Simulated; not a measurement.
# Cu2F4, PBE: a self-consistent calculation at fixed positions

Program: an electronic-structure code (development build), plane waves with its own PAW datasets. The cell is a known structure type with other elements put in, at an estimated volume. It was generated, and needn't be a real material.

## Input

Lengths are in Å, energies in eV and positions fractional. Keys for the starting density, mixing and convergence are left out.

```yaml
crystal:
  lattice:
    - [4.67463506, 0.0, 0.0]
    - [0.0, 4.67463506, 0.0]
    - [0.0, 0.0, 3.0728792]
  atoms:
    - { symbol: Cu, position: [0.0, 0.0, 0.0], spin: 1.0 }
    - { symbol: Cu, position: [0.5, 0.5, 0.5], spin: 1.0 }
    - { symbol: F, position: [0.304, 0.304, 0.0] }
    - { symbol: F, position: [0.696, 0.696, 0.0] }
    - { symbol: F, position: [0.804, 0.196, 0.5] }
    - { symbol: F, position: [0.196, 0.804, 0.5] }
kpoints:
  mp_grid: { grid: [4, 4, 6], shift: [0.5, 0.5, 0.0] }
magnetization:
  spin_polarized: true
scf:
  occupations: { method: fermi_dirac, width: 0.0778 }
hamiltonian:
  pseudopotentials: { kind: paw }
  xc: pbe
basis:
  ecutwfc: 420
```

## Result

- Free energy: -16481.6355 eV per cell, -2746.9392 eV per atom (its zero depends on the PAW datasets)
- Energy extrapolated to zero smearing: -16481.6113 eV per cell
- Valence electrons: 66
- k-points at the start of the run: 12
- Spin: collinear
- Total spin moment of the cell: about 2.0 μB

Electrons near each atom are the smooth valence density's integral over a sphere (radii in Å: Cu 1.40, F 0.96). The spheres may overlap, only waves up to 11 Å⁻¹ are summed, and the values aren't ionic charges. The spin moments are the program's own, from other spheres that don't overlap.

| Atom | Electrons | Spin moment, μB |
|---|---|---|
| Cu 1 | 18.73 | 0.74 |
| Cu 2 | 18.73 | 0.74 |
| F 3 | 6.71 | 0.13 |
| F 4 | 6.71 | 0.13 |
| F 5 | 6.71 | 0.13 |
| F 6 | 6.71 | 0.13 |

Long-wave Fourier components of the smooth valence density, as its integral over the cell times exp(-iG·r), in electrons:

| h k l | d, Å | Re | Im |
|---|---|---|---|
| 1 1 0 | 3.305 | 32.4 | 0.00 |
| 1 -1 0 | 3.305 | 32.4 | 0.00 |
| 0 1 1 | 2.568 | 20.2 | 0.00 |
| 0 1 -1 | 2.568 | 20.2 | 0.00 |
| 1 0 1 | 2.568 | 20.2 | 0.00 |
| 1 0 -1 | 2.568 | 20.2 | 0.00 |
| 0 2 0 | 2.337 | 11.0 | 0.00 |
| 2 0 0 | 2.337 | 11.0 | 0.00 |
| 1 1 1 | 2.251 | -15.9 | 0.00 |
| 1 1 -1 | 2.251 | -15.9 | 0.00 |
| 1 -1 1 | 2.251 | 15.9 | 0.00 |
| 1 -1 -1 | 2.251 | 15.9 | 0.00 |
| 1 2 0 | 2.091 | 9.88 | 0.00 |
| 1 -2 0 | 2.091 | -9.88 | 0.00 |

This state isn't known to be the ground state.
